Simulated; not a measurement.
# F6CdPd, PBE: a self-consistent calculation at fixed positions

Program: an electronic-structure code (development build), plane waves with its own PAW datasets. The cell is a known structure type with other elements put in, then strained and with its atoms displaced. It was generated, and needn't be a real material.

## Input

Lengths are in Å, energies in eV and positions fractional. Keys for the starting density, mixing and convergence are left out.

```yaml
crystal:
  lattice:
    - [4.995099, -0.027154, 0.008812]
    - [-2.521066, 4.369484, 0.009089]
    - [-2.496996, 1.480387, 4.763244]
  atoms:
    - { symbol: F, position: [0.206644, 0.018846, 0.779731] }
    - { symbol: F, position: [0.899827, 0.360528, 0.7854] }
    - { symbol: F, position: [0.641391, 0.774991, 0.758643] }
    - { symbol: F, position: [0.71819, 0.894245, 0.21234] }
    - { symbol: F, position: [0.094484, 0.631767, 0.217643] }
    - { symbol: F, position: [0.332845, 0.230523, 0.203767] }
    - { symbol: Cd, position: [0.524981, 0.523673, 0.504448] }
    - { symbol: Pd, position: [0.032519, 0.972606, 0.975238] }
kpoints:
  mp_grid: { grid: [4, 4, 4], shift: [0.0, 0.0, 0.5] }
magnetization:
  spin_polarized: false
scf:
  occupations: { method: fermi_dirac }
  lower_state_search: "off"
hamiltonian:
  pseudopotentials: { kind: paw }
  xc: pbe
basis:
  ecutwfc: 420
```

## Result

- Free energy: -20068.5887 eV per cell, -2508.5736 eV per atom (its zero depends on the PAW datasets)
- Energy extrapolated to zero smearing: -20068.5885 eV per cell
- Valence electrons: 80
- k-points at the start of the run: 32
- Spin: not polarised

Electrons near each atom are the smooth valence density's integral over a sphere (radii in Å: F 0.96, Cd 1.40, Pd 1.40). The spheres may overlap, only waves up to 11 Å⁻¹ are summed, and the values aren't ionic charges.

| Atom | Electrons |
|---|---|
| F 1 | 7.10 |
| F 2 | 6.70 |
| F 3 | 6.80 |
| F 4 | 6.71 |
| F 5 | 6.85 |
| F 6 | 6.74 |
| Cd 7 | 18.94 |
| Pd 8 | 19.83 |

Long-wave Fourier components of the smooth valence density, as its integral over the cell times exp(-iG·r), in electrons:

| h k l | d, Å | Re | Im |
|---|---|---|---|
| 0 0 1 | 4.763 | 5.35 | 2.90 |
| 1 -1 -1 | 4.165 | -3.79 | -6.66 |
| 0 1 0 | 4.159 | 2.45 | 7.53 |
| 1 0 0 | 4.136 | 1.34 | -0.42 |
| 0 1 1 | 3.729 | 29.4 | 2.34 |
| 1 -1 0 | 3.718 | 29.2 | -4.03 |
| 1 0 -1 | 3.682 | 32.9 | -9.01 |
| 1 -1 -2 | 2.762 | 18.5 | -4.66 |
| 1 0 1 | 2.760 | 19.6 | -2.12 |
| 0 1 -1 | 2.754 | 22.5 | -3.46 |
| 1 -2 -1 | 2.522 | 2.00 | -2.54 |
| 1 1 0 | 2.499 | 8.20 | -6.08 |
| 2 -1 -1 | 2.497 | 8.02 | -9.21 |
| 0 1 2 | 2.396 | -4.79 | 3.74 |

This state isn't known to be the ground state.
